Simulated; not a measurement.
# Sb2Mn2Cl2S4, PBE +U: a self-consistent calculation at fixed positions

Program: an electronic-structure code (development build), plane waves with its own PAW datasets. The cell is a known structure type with other elements put in, at an estimated volume. It was generated, and needn't be a real material.

## Input

Lengths are in Å, energies in eV and positions fractional. Keys for the starting density, mixing and convergence are left out.

```yaml
crystal:
  lattice:
    - [0.0, 3.77530111, 0.0]
    - [6.2127759, -1.88765005, 0.0]
    - [0.17973776, 0.0, -9.27660927]
  atoms:
    - { symbol: Sb, position: [0.28673, 0.57346, 0.31185] }
    - { symbol: Sb, position: [0.71327, 0.42654, 0.68815] }
    - { symbol: Mn, position: [0.0, 0.0, 0.0] }
    - { symbol: Mn, position: [0.0, 0.0, 0.5] }
    - { symbol: Cl, position: [0.36487, 0.72974, 0.92411] }
    - { symbol: Cl, position: [0.63513, 0.27026, 0.07589] }
    - { symbol: S, position: [0.35424, 0.70848, 0.54971] }
    - { symbol: S, position: [0.64576, 0.29152, 0.45029] }
    - { symbol: S, position: [0.91539, 0.83078, 0.25877] }
    - { symbol: S, position: [0.08461, 0.16922, 0.74123] }
kpoints:
  mp_grid: { grid: [5, 3, 2], shift: [0.0, 0.5, 0.5] }
magnetization:
  spin_polarized: true
  magnetic_field: 12.42
scf:
  occupations: { method: fermi_dirac }
hamiltonian:
  pseudopotentials: { kind: paw }
  xc: pbe
  hubbard:
    projectors: all-electron-ortho-atomic
    sites: [{ species: Mn, l: d, u_eff: 1.4 }]
basis:
  ecutwfc: 420
```

## Result

- Free energy: -26538.4938 eV per cell, -2653.8494 eV per atom (its zero depends on the PAW datasets)
- Energy extrapolated to zero smearing: -26538.4936 eV per cell
- Valence electrons: 98
- k-points at the start of the run: 15
- Spin: collinear
- Total spin moment of the cell: about 0.0 μB

Electrons near each atom are the smooth valence density's integral over a sphere (radii in Å: Sb 1.40, Mn 1.40, Cl 1.28, S 1.32). The spheres may overlap, only waves up to 11 Å⁻¹ are summed, and the values aren't ionic charges. The spin moments are the program's own, from other spheres that don't overlap.

| Atom | Electrons | Spin moment, μB |
|---|---|---|
| Sb 1 | 13.08 | -0.01 |
| Sb 2 | 13.08 | -0.01 |
| Mn 3 | 13.76 | 4.42 |
| Mn 4 | 13.97 | -4.24 |
| Cl 5 | 6.19 | 0.05 |
| Cl 6 | 6.19 | 0.05 |
| S 7 | 5.44 | -0.04 |
| S 8 | 5.44 | -0.04 |
| S 9 | 5.44 | -0.01 |
| S 10 | 5.44 | -0.01 |

Long-wave Fourier components of the smooth valence density, as its integral over the cell times exp(-iG·r), in electrons:

| h k l | d, Å | Re | Im |
|---|---|---|---|
| 0 0 1 | 9.277 | -9.99 | 0.00 |
| 0 1 0 | 6.212 | 4.61 | 0.00 |
| 0 1 1 | 5.208 | 18.9 | 0.00 |
| 0 1 -1 | 5.116 | -1.18 | 0.00 |
| 0 0 2 | 4.638 | 13.1 | 0.00 |
| 0 1 2 | 3.752 | 20.1 | 0.00 |
| 0 1 -2 | 3.683 | 40.6 | 0.00 |
| 1 0 0 | 3.612 | 14.0 | 0.00 |
| 1 -1 0 | 3.612 | 14.0 | 0.00 |
| 1 0 1 | 3.372 | -9.66 | 0.00 |
| 1 -1 -1 | 3.372 | -9.66 | 0.00 |
| 1 0 -1 | 3.360 | 9.91 | 0.00 |
| 1 -1 1 | 3.360 | 9.91 | 0.00 |
| 0 2 0 | 3.106 | 17.0 | 0.00 |

This state isn't known to be the ground state.
